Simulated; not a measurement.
# HoCo3B2, PBE: a self-consistent calculation at fixed positions

Program: an electronic-structure code (development build), plane waves with its own PAW datasets. The cell is strained, with displaced atoms. It was generated, and needn't be a real material.

## Input

Lengths are in Å, energies in eV and positions fractional. Keys for the starting density, mixing and convergence are left out.

```yaml
crystal:
  lattice:
    - [4.912062, 0.030025, 0.025239]
    - [-2.430029, 4.257803, -0.06536]
    - [0.015205, -0.036687, 2.920078]
  atoms:
    - { symbol: Ho, position: [0.007307, 0.009201, 0.997126] }
    - { symbol: Co, position: [0.50478, 0.003864, 0.494357] }
    - { symbol: Co, position: [0.497043, 0.49982, 0.506141] }
    - { symbol: Co, position: [0.00843, 0.507014, 0.500877] }
    - { symbol: B, position: [0.326959, 0.663393, 0.021944] }
    - { symbol: B, position: [0.666499, 0.333946, 0.009324] }
kpoints:
  mp_grid: { grid: [4, 4, 6], shift: [0.0, 0.5, 0.5] }
magnetization:
  spin_polarized: false
scf:
  occupations: { method: fermi_dirac }
  lower_state_search: "off"
hamiltonian:
  pseudopotentials: { kind: paw }
  xc: pbe
basis:
  ecutwfc: 420
```

## Result

- Free energy: -27009.6664 eV per cell, -4501.6111 eV per atom (its zero depends on the PAW datasets)
- Energy extrapolated to zero smearing: -27009.3029 eV per cell
- Valence electrons: 78
- k-points at the start of the run: 48
- Spin: not polarised

Electrons near each atom are the smooth valence density's integral over a sphere (radii in Å: Ho 1.40, Co 1.39, B 1.15). The spheres may overlap, only waves up to 11 Å⁻¹ are summed, and the values aren't ionic charges.

| Atom | Electrons |
|---|---|
| Ho 1 | 19.20 |
| Co 2 | 17.57 |
| Co 3 | 17.61 |
| Co 4 | 17.62 |
| B 5 | 3.30 |
| B 6 | 3.22 |

Long-wave Fourier components of the smooth valence density, as its integral over the cell times exp(-iG·r), in electrons:

| h k l | d, Å | Re | Im |
|---|---|---|---|
| 1 0 0 | 4.281 | -0.01 | -1.42 |
| 0 1 0 | 4.272 | -0.12 | -0.71 |
| 1 -1 0 | 4.235 | -0.09 | 0.64 |
| 0 0 1 | 2.919 | -21.3 | 0.05 |
| 1 1 0 | 2.477 | 2.22 | 0.80 |
| 2 -1 0 | 2.456 | 2.17 | -0.42 |
| 1 -2 0 | 2.450 | 2.11 | 0.80 |
| 0 1 -1 | 2.439 | 21.6 | -0.30 |
| 1 -1 1 | 2.428 | 21.7 | 0.85 |
| 1 0 -1 | 2.416 | 21.6 | -0.40 |
| 1 0 1 | 2.408 | 21.5 | 0.26 |
| 0 1 1 | 2.383 | 21.4 | -1.44 |
| 1 -1 -1 | 2.380 | 21.3 | -1.30 |
| 2 0 0 | 2.140 | 39.5 | -2.26 |

This state isn't known to be the ground state.
